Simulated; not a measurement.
# Rh3Be, r2SCANh: a self-consistent calculation at fixed positions

Program: an electronic-structure code (development build), plane waves with its own PAW datasets. The cell is a known structure type with other elements put in, then strained and with its atoms displaced. It was generated, and needn't be a real material.

## Input

Lengths are in Å, energies in eV and positions fractional. Keys for the starting density, mixing and convergence are left out.

```yaml
crystal:
  lattice:
    - [3.541356, -0.051152, -0.024144]
    - [-0.051152, 3.636282, 0.028958]
    - [-0.024144, 0.028958, 3.593195]
  atoms:
    - { symbol: Rh, position: [0.000732, 0.444742, 0.467078] }
    - { symbol: Rh, position: [0.501202, 0.921661, 0.527999] }
    - { symbol: Rh, position: [0.540967, 0.425026, 0.98457] }
    - { symbol: Be, position: [0.029997, 0.029901, 0.013721] }
kpoints:
  mp_grid: { grid: [3, 3, 3], shift: [0, 0, 0] }
magnetization:
  spin_polarized: false
scf:
  occupations: { method: gaussian, width: 0.0102 }
hamiltonian:
  pseudopotentials: { kind: paw }
  xc: r2scanh
basis:
  ecutwfc: 500
```

## Result

The hybrid ran on the mesh above. Its free energy and density were then corrected to a 5×5×5 mesh, by adding the change that an r2SCAN run showed between the two meshes.

- Free energy: -19336.7135 eV per cell, -4834.1784 eV per atom (its zero depends on the PAW datasets)
- Valence electrons: 53
- k-points at the start of the run: 14
- Spin: not polarised

Electrons near each atom are the smooth valence density's integral over a sphere (radii in Å: Rh 1.40, Be 1.31). The spheres may overlap, only waves up to 11 Å⁻¹ are summed, and the values aren't ionic charges.

| Atom | Electrons |
|---|---|
| Rh 1 | 16.91 |
| Rh 2 | 16.80 |
| Rh 3 | 16.92 |
| Be 4 | 2.44 |

Long-wave Fourier components of the smooth valence density, as its integral over the cell times exp(-iG·r), in electrons:

| h k l | d, Å | Re | Im |
|---|---|---|---|
| 0 1 0 | 3.635 | -10.8 | -4.17 |
| 0 0 1 | 3.593 | -11.0 | 0.73 |
| 1 0 0 | 3.540 | -10.9 | 2.95 |
| 0 1 1 | 2.575 | -8.43 | -3.14 |
| 1 -1 0 | 2.573 | -9.58 | 1.50 |
| 1 0 -1 | 2.538 | -8.18 | 6.60 |
| 0 1 -1 | 2.535 | -6.29 | -7.80 |
| 1 0 1 | 2.505 | -8.58 | -2.13 |
| 1 1 0 | 2.501 | -7.36 | -5.47 |
| 1 -1 -1 | 2.112 | 17.9 | -11.4 |
| 1 -1 1 | 2.071 | 18.1 | -9.54 |
| 1 1 1 | 2.054 | 19.1 | 7.79 |
| 1 1 -1 | 2.051 | 19.2 | 5.93 |
| 0 2 0 | 1.817 | 10.8 | 12.9 |

This state isn't known to be the ground state.
